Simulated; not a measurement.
# Mg4Ru4Ag4, r2SCAN: a self-consistent calculation at fixed positions

Program: an electronic-structure code (development build), plane waves with its own PAW datasets. The cell is a known structure type with other elements put in, then strained and with its atoms displaced. It was generated, and needn't be a real material.

## Input

Lengths are in Å, energies in eV and positions fractional. Keys for the starting density, mixing and convergence are left out.

```yaml
crystal:
  lattice:
    - [6.6212, 0.040263, 0.015651]
    - [0.025321, 4.17512, 0.036975]
    - [0.016784, 0.063047, 7.117821]
  atoms:
    - { symbol: Mg, position: [0.012865, 0.198109, 0.675309] }
    - { symbol: Mg, position: [0.479286, 0.738091, 0.215829] }
    - { symbol: Mg, position: [0.489032, 0.194483, 0.809507] }
    - { symbol: Mg, position: [0.986611, 0.737652, 0.309097] }
    - { symbol: Ru, position: [0.336987, 0.231236, 0.462052] }
    - { symbol: Ru, position: [0.131882, 0.761089, 0.936235] }
    - { symbol: Ru, position: [0.804965, 0.259622, 0.0762] }
    - { symbol: Ru, position: [0.645139, 0.738212, 0.514071] }
    - { symbol: Ag, position: [0.216832, 0.225863, 0.1404] }
    - { symbol: Ag, position: [0.264304, 0.742061, 0.649828] }
    - { symbol: Ag, position: [0.729336, 0.246351, 0.386171] }
    - { symbol: Ag, position: [0.812719, 0.713104, 0.857526] }
kpoints:
  mp_grid: { grid: [3, 4, 3], shift: [0.5, 0.0, 0.5] }
magnetization:
  spin_polarized: false
scf:
  occupations: { method: fermi_dirac }
  lower_state_search: "off"
hamiltonian:
  pseudopotentials: { kind: paw }
  xc: r2scan
basis:
  ecutwfc: 500
```

## Result

- Free energy: -61673.4915 eV per cell, -5139.4576 eV per atom (its zero depends on the PAW datasets)
- Energy extrapolated to zero smearing: -61673.2919 eV per cell
- Valence electrons: 180
- k-points at the start of the run: 19
- Spin: not polarised

Electrons near each atom are the smooth valence density's integral over a sphere (radii in Å: Mg 1.40, Ru 1.40, Ag 1.40). The spheres may overlap, only waves up to 11 Å⁻¹ are summed, and the values aren't ionic charges.

| Atom | Electrons |
|---|---|
| Mg 1 | 9.20 |
| Mg 2 | 9.20 |
| Mg 3 | 9.00 |
| Mg 4 | 9.10 |
| Ru 5 | 15.35 |
| Ru 6 | 15.65 |
| Ru 7 | 15.29 |
| Ru 8 | 15.46 |
| Ag 9 | 18.44 |
| Ag 10 | 18.74 |
| Ag 11 | 18.87 |
| Ag 12 | 18.64 |

Long-wave Fourier components of the smooth valence density, as its integral over the cell times exp(-iG·r), in electrons:

| h k l | d, Å | Re | Im |
|---|---|---|---|
| 0 0 1 | 7.117 | -5.94 | -1.18 |
| 1 0 0 | 6.621 | 4.80 | -0.79 |
| 1 0 1 | 4.859 | 29.6 | 3.70 |
| 1 0 -1 | 4.837 | 17.0 | -5.86 |
| 0 1 0 | 4.174 | 3.21 | 0.66 |
| 0 1 1 | 3.629 | -28.6 | 2.64 |
| 0 1 -1 | 3.573 | 26.5 | 0.53 |
| 0 0 2 | 3.558 | 4.18 | 3.51 |
| 1 1 0 | 3.550 | 0.40 | -1.82 |
| 1 -1 0 | 3.512 | -2.05 | -12.9 |
| 2 0 0 | 3.310 | -35.5 | 1.39 |
| 1 1 1 | 3.200 | -8.65 | 4.01 |
| 1 -1 -1 | 3.165 | -8.46 | -7.45 |
| 1 1 -1 | 3.155 | 4.13 | 3.35 |

This state isn't known to be the ground state.
